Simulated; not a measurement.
# OsPd, a composed functional: a self-consistent calculation at fixed positions

Program: an electronic-structure code (development build), plane waves with its own PAW datasets. The cell is a known structure type with other elements put in, then strained and with its atoms displaced. It was generated, and needn't be a real material.

## Input

Lengths are in Å, energies in eV and positions fractional. Keys for the starting density, mixing and convergence are left out.

```yaml
crystal:
  lattice:
    - [2.707777, 0.005294, -0.001748]
    - [0.005294, 2.69104, 0.01145]
    - [-0.002096, 0.013732, 3.218403]
  atoms:
    - { symbol: Os, position: [0.039989, 0.931334, 0.028523] }
    - { symbol: Pd, position: [0.459679, 0.442979, 0.47861] }
kpoints:
  mp_grid: { grid: [7, 7, 6], shift: [0.0, 0.0, 0.0] }
magnetization:
  spin_polarized: false
scf:
  occupations: { method: fermi_dirac }
  lower_state_search: "off"
hamiltonian:
  pseudopotentials: { kind: paw }
  xc: { exchange: r2scan, correlation: pbesol }
basis:
  ecutwfc: 500
```

## Result

- Free energy: -18401.0403 eV per cell, -9200.5202 eV per atom (its zero depends on the PAW datasets)
- Energy extrapolated to zero smearing: -18401.0164 eV per cell
- Valence electrons: 34
- k-points at the start of the run: 148
- Spin: not polarised

Electrons near each atom are the smooth valence density's integral over a sphere (radii in Å: Os 1.40, Pd 1.40). The spheres may overlap, only waves up to 11 Å⁻¹ are summed, and the values aren't ionic charges.

| Atom | Electrons |
|---|---|
| Os 1 | 15.79 |
| Pd 2 | 18.61 |

Long-wave Fourier components of the smooth valence density, as its integral over the cell times exp(-iG·r), in electrons:

| h k l | d, Å | Re | Im |
|---|---|---|---|
| 0 0 1 | 3.218 | -2.53 | -3.39 |
| 1 0 0 | 2.708 | -2.42 | -4.73 |
| 0 1 0 | 2.691 | -2.58 | -0.33 |
| 1 0 -1 | 2.073 | 13.2 | 0.54 |
| 0 1 1 | 2.073 | 12.2 | 5.06 |
| 1 0 1 | 2.071 | 12.2 | 0.68 |
| 0 1 -1 | 2.056 | 11.9 | 4.80 |
| 1 1 0 | 1.913 | 10.3 | 4.79 |
| 1 -1 0 | 1.905 | 10.4 | -3.65 |
| 1 1 1 | 1.648 | -0.50 | -3.55 |
| 1 -1 -1 | 1.644 | -2.14 | -0.37 |
| 1 1 -1 | 1.640 | -1.51 | -1.21 |
| 1 -1 1 | 1.634 | -3.01 | -2.63 |
| 0 0 2 | 1.609 | 7.75 | 0.23 |

This state isn't known to be the ground state.
